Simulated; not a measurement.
# Zr7Se14, a composed functional: a self-consistent calculation at fixed positions

Program: an electronic-structure code (development build), plane waves with its own PAW datasets. The cell is a slab in vacuum. It was generated, and needn't be a real material.

## Input

Lengths are in Å, energies in eV and positions fractional. Keys for the starting density, mixing and convergence are left out.

```yaml
crystal:
  lattice:
    - [3.732565, 0.0, 0.0]
    - [0.149558, -6.062327, 0.0]
    - [0.0, 0.0, 38.66561998]
  atoms:
    - { symbol: Zr, position: [0.077884, 0.007281, 0.21983354] }
    - { symbol: Zr, position: [0.564888, 0.019762, 0.30746787] }
    - { symbol: Zr, position: [0.163609, 0.025562, 0.39572814] }
    - { symbol: Zr, position: [0.732189, 0.026859, 0.47709237] }
    - { symbol: Zr, position: [0.112544, 0.032601, 0.55375632] }
    - { symbol: Zr, position: [0.665785, 0.075945, 0.64086048] }
    - { symbol: Zr, position: [0.171412, 0.121737, 0.72487173] }
    - { symbol: Se, position: [0.106635, 0.279857, 0.28341026] }
    - { symbol: Se, position: [0.619651, 0.265516, 0.37146597] }
    - { symbol: Se, position: [0.142139, 0.276147, 0.45013262] }
    - { symbol: Se, position: [0.663993, 0.301121, 0.53667749] }
    - { symbol: Se, position: [0.228463, 0.26787, 0.61143299] }
    - { symbol: Se, position: [0.765952, 0.339466, 0.69585029] }
    - { symbol: Se, position: [0.237432, 0.284772, 0.78016646] }
    - { symbol: Se, position: [0.548886, 0.808314, 0.25490596] }
    - { symbol: Se, position: [0.103712, 0.793426, 0.33308688] }
    - { symbol: Se, position: [0.611013, 0.75628, 0.42022705] }
    - { symbol: Se, position: [0.176126, 0.795827, 0.501507] }
    - { symbol: Se, position: [0.64853, 0.775394, 0.5875355] }
    - { symbol: Se, position: [0.20306, 0.822378, 0.66355053] }
    - { symbol: Se, position: [0.679327, 0.80862, 0.74939899] }
kpoints:
  mp_grid: { grid: [5, 3, 1], shift: [0.0, 0.5, 0.0] }
magnetization:
  spin_polarized: false
scf:
  occupations: { method: fermi_dirac }
  lower_state_search: "off"
hamiltonian:
  pseudopotentials: { kind: paw }
  xc: { exchange: r2scan, correlation: pbe }
efield:
  axis: 3
  dipole_correction: true
basis:
  ecutwfc: 500
```

## Result

- Free energy: -106069.6138 eV per cell, -5050.9340 eV per atom (its zero depends on the PAW datasets)
- Energy extrapolated to zero smearing: -106069.4605 eV per cell
- Valence electrons: 308
- k-points at the start of the run: 8
- Spin: not polarised

Electrons near each atom are the smooth valence density's integral over a sphere (radii in Å: Zr 1.40, Se 1.40). The spheres may overlap, only waves up to 11 Å⁻¹ are summed, and the values aren't ionic charges.

| Atom | Electrons |
|---|---|
| Zr 1 | 9.79 |
| Zr 2 | 10.21 |
| Zr 3 | 10.09 |
| Zr 4 | 10.15 |
| Zr 5 | 10.12 |
| Zr 6 | 10.25 |
| Zr 7 | 10.18 |
| Se 8 | 15.18 |
| Se 9 | 15.25 |
| Se 10 | 15.31 |
| Se 11 | 15.26 |
| Se 12 | 15.44 |
| Se 13 | 15.37 |
| Se 14 | 14.93 |
| Se 15 | 15.35 |
| Se 16 | 15.31 |
| Se 17 | 15.20 |
| Se 18 | 15.44 |
| Se 19 | 15.11 |
| Se 20 | 15.19 |
| Se 21 | 14.80 |

Long-wave Fourier components of the smooth valence density, as its integral over the cell times exp(-iG·r), in electrons:

| h k l | d, Å | Re | Im |
|---|---|---|---|
| 0 0 1 | 38.666 | -164 | 6.37 |
| 0 0 2 | 19.333 | -37.7 | -0.05 |
| 0 0 3 | 12.889 | 37.2 | -2.26 |
| 0 0 4 | 9.666 | 33.1 | -4.54 |
| 0 0 5 | 7.733 | -6.32 | -0.07 |
| 0 0 6 | 6.444 | -28.8 | 10.6 |
| 0 1 0 | 6.062 | 67.5 | -18.7 |
| 0 1 1 | 5.989 | -17.1 | -5.63 |
| 0 1 -1 | 5.989 | -51.6 | 22.1 |
| 0 1 2 | 5.785 | -9.73 | 0.99 |
| 0 1 -2 | 5.785 | -10.4 | 5.06 |
| 0 0 7 | 5.524 | 0.86 | -1.64 |
| 0 1 3 | 5.486 | -3.61 | 9.12 |
| 0 1 -3 | 5.486 | 17.9 | -12.0 |

This state isn't known to be the ground state.
